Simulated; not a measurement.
# Ag2O4Rb2, B3LYP: a self-consistent calculation at fixed positions

Program: an electronic-structure code (development build), plane waves with its own PAW datasets. The cell is a known structure type with other elements put in, then strained and with its atoms displaced. It was generated, and needn't be a real material.

## Input

Lengths are in Å, energies in eV and positions fractional. Keys for the starting density, mixing and convergence are left out.

```yaml
crystal:
  lattice:
    - [4.879427, -0.000708, -0.000423]
    - [2.440604, -6.131673, -0.001683]
    - [0.000481, -0.001329, -5.540329]
  atoms:
    - { symbol: Ag, position: [0.005097, 0.997268, 0.762491] }
    - { symbol: Ag, position: [0.014195, 0.994739, 0.240487] }
    - { symbol: O, position: [0.128038, 0.797861, 0.99916] }
    - { symbol: O, position: [0.914264, 0.200953, 0.52856] }
    - { symbol: O, position: [0.870068, 0.224822, 0.023115] }
    - { symbol: O, position: [0.098812, 0.800132, 0.532343] }
    - { symbol: Rb, position: [0.295225, 0.421973, 0.730958] }
    - { symbol: Rb, position: [0.711682, 0.622943, 0.250043] }
kpoints:
  mp_grid: { grid: [3, 2, 2], shift: [0, 0, 0] }
magnetization:
  spin_polarized: false
scf:
  occupations: { method: gaussian, width: 0.1897 }
hamiltonian:
  pseudopotentials: { kind: paw }
  xc: b3lyp
basis:
  ecutwfc: 420
```

## Result

The hybrid ran on the mesh above. Its free energy and density were then corrected to a 4×3×3 mesh, by adding the change that a BLYP run showed between the two meshes.

- Free energy: -24035.8966 eV per cell, -3004.4871 eV per atom (its zero depends on the PAW datasets)
- Valence electrons: 80
- k-points at the start of the run: 8
- Spin: not polarised

Electrons near each atom are the smooth valence density's integral over a sphere (radii in Å: Ag 1.40, O 0.95, Rb 1.40). The spheres may overlap, only waves up to 11 Å⁻¹ are summed, and the values aren't ionic charges.

| Atom | Electrons |
|---|---|
| Ag 1 | 19.71 |
| Ag 2 | 19.07 |
| O 3 | 5.89 |
| O 4 | 5.75 |
| O 5 | 5.71 |
| O 6 | 5.81 |
| Rb 7 | 7.49 |
| Rb 8 | 7.47 |

Long-wave Fourier components of the smooth valence density, as the integral over the cell of the density times exp(-iG·r), in electrons:

| h k l | d, Å | Re | Im |
|---|---|---|---|
| 0 1 0 | 6.131 | 28.3 | 2.19 |
| 0 0 1 | 5.540 | 1.58 | 1.30 |
| 1 1 0 | 4.534 | 44.3 | -1.35 |
| 1 0 0 | 4.533 | 44.2 | -2.13 |
| 0 1 1 | 4.112 | 7.91 | -0.18 |
| 0 1 -1 | 4.110 | -4.20 | 0.74 |
| 1 1 1 | 3.510 | -7.24 | 1.57 |
| 1 0 -1 | 3.509 | -8.84 | -0.12 |
| 1 0 1 | 3.508 | 10.3 | 1.67 |
| 1 1 -1 | 3.508 | 13.1 | -3.19 |
| 1 2 0 | 3.134 | 26.5 | -1.93 |
| 1 -1 0 | 3.133 | 24.7 | -1.69 |
| 0 2 0 | 3.066 | 11.9 | 1.81 |
| 0 0 2 | 2.770 | -14.2 | -4.89 |

This state isn't known to be the ground state.
